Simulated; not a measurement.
# Au8Gd8, PBE: a self-consistent calculation at fixed positions

Program: an electronic-structure code (development build), plane waves with its own PAW datasets. The cell is strained, with displaced atoms. It was generated, and needn't be a real material.

## Input

Lengths are in Å, energies in eV and positions fractional. Keys for the starting density, mixing and convergence are left out.

```yaml
crystal:
  lattice:
    - [6.954185, 3.627142, 0.122555]
    - [-0.018353, 7.290991, 0.019122]
    - [0.112995, 0.019122, 7.281602]
  atoms:
    - { symbol: Au, position: [0.996416, 0.006448, 0.022946] }
    - { symbol: Au, position: [0.999555, 0.992704, 0.509416] }
    - { symbol: Au, position: [0.016379, 0.510747, 0.972188] }
    - { symbol: Au, position: [0.995926, 0.475471, 0.515432] }
    - { symbol: Au, position: [0.535229, 0.23564, 0.970057] }
    - { symbol: Au, position: [0.489651, 0.233996, 0.490007] }
    - { symbol: Au, position: [0.478887, 0.747621, 0.999856] }
    - { symbol: Au, position: [0.481227, 0.740777, 0.49629] }
    - { symbol: Gd, position: [0.268537, 0.088646, 0.24361] }
    - { symbol: Gd, position: [0.247976, 0.179312, 0.751415] }
    - { symbol: Gd, position: [0.243594, 0.574313, 0.250093] }
    - { symbol: Gd, position: [0.229797, 0.612728, 0.732317] }
    - { symbol: Gd, position: [0.762258, 0.360161, 0.258664] }
    - { symbol: Gd, position: [0.727533, 0.391962, 0.726753] }
    - { symbol: Gd, position: [0.805506, 0.837383, 0.250327] }
    - { symbol: Gd, position: [0.722085, 0.893604, 0.751523] }
kpoints:
  mp_grid: { grid: [3, 3, 3], shift: [0.0, 0.0, 0.0] }
magnetization:
  spin_polarized: false
scf:
  occupations: { method: fermi_dirac }
  lower_state_search: "off"
hamiltonian:
  pseudopotentials: { kind: paw }
  xc: pbe
basis:
  ecutwfc: 420
```

## Result

- Free energy: -179807.9706 eV per cell, -11237.9982 eV per atom (its zero depends on the PAW datasets)
- Energy extrapolated to zero smearing: -179804.6625 eV per cell
- Valence electrons: 296
- k-points at the start of the run: 14
- Spin: not polarised

Electrons near each atom are the smooth valence density's integral over a sphere (radii in Å: Au 1.40, Gd 1.40). The spheres may overlap, only waves up to 11 Å⁻¹ are summed, and the values aren't ionic charges.

| Atom | Electrons |
|---|---|
| Au 1 | 17.88 |
| Au 2 | 17.88 |
| Au 3 | 18.00 |
| Au 4 | 18.00 |
| Au 5 | 17.95 |
| Au 6 | 17.96 |
| Au 7 | 17.84 |
| Au 8 | 17.87 |
| Gd 9 | 15.90 |
| Gd 10 | 16.02 |
| Gd 11 | 15.93 |
| Gd 12 | 15.98 |
| Gd 13 | 15.88 |
| Gd 14 | 15.94 |
| Gd 15 | 15.93 |
| Gd 16 | 15.93 |

Long-wave Fourier components of the smooth valence density, as the integral over the cell of the density times exp(-iG·r), in electrons:

| h k l | d, Å | Re | Im |
|---|---|---|---|
| 0 0 1 | 7.279 | -4.71 | 4.80 |
| 1 0 0 | 6.961 | 3.30 | -3.73 |
| 0 1 0 | 6.473 | -5.37 | -5.25 |
| 1 1 0 | 6.445 | -2.09 | 9.74 |
| 1 0 1 | 5.112 | -0.80 | -5.52 |
| 1 0 -1 | 4.953 | 1.11 | 6.74 |
| 1 1 1 | 4.872 | -4.21 | -4.44 |
| 0 1 -1 | 4.861 | -1.67 | 10.4 |
| 0 1 1 | 4.813 | 10.3 | -4.64 |
| 1 1 -1 | 4.779 | 5.53 | 13.0 |
| 1 -1 0 | 3.924 | -4.32 | 1.53 |
| 2 1 0 | 3.905 | -2.21 | 15.9 |
| 1 2 0 | 3.645 | 15.8 | 1.36 |
| 0 0 2 | 3.639 | 9.44 | -1.43 |

This state isn't known to be the ground state. Spin polarisation was switched off, and a magnetic state may lie much lower.
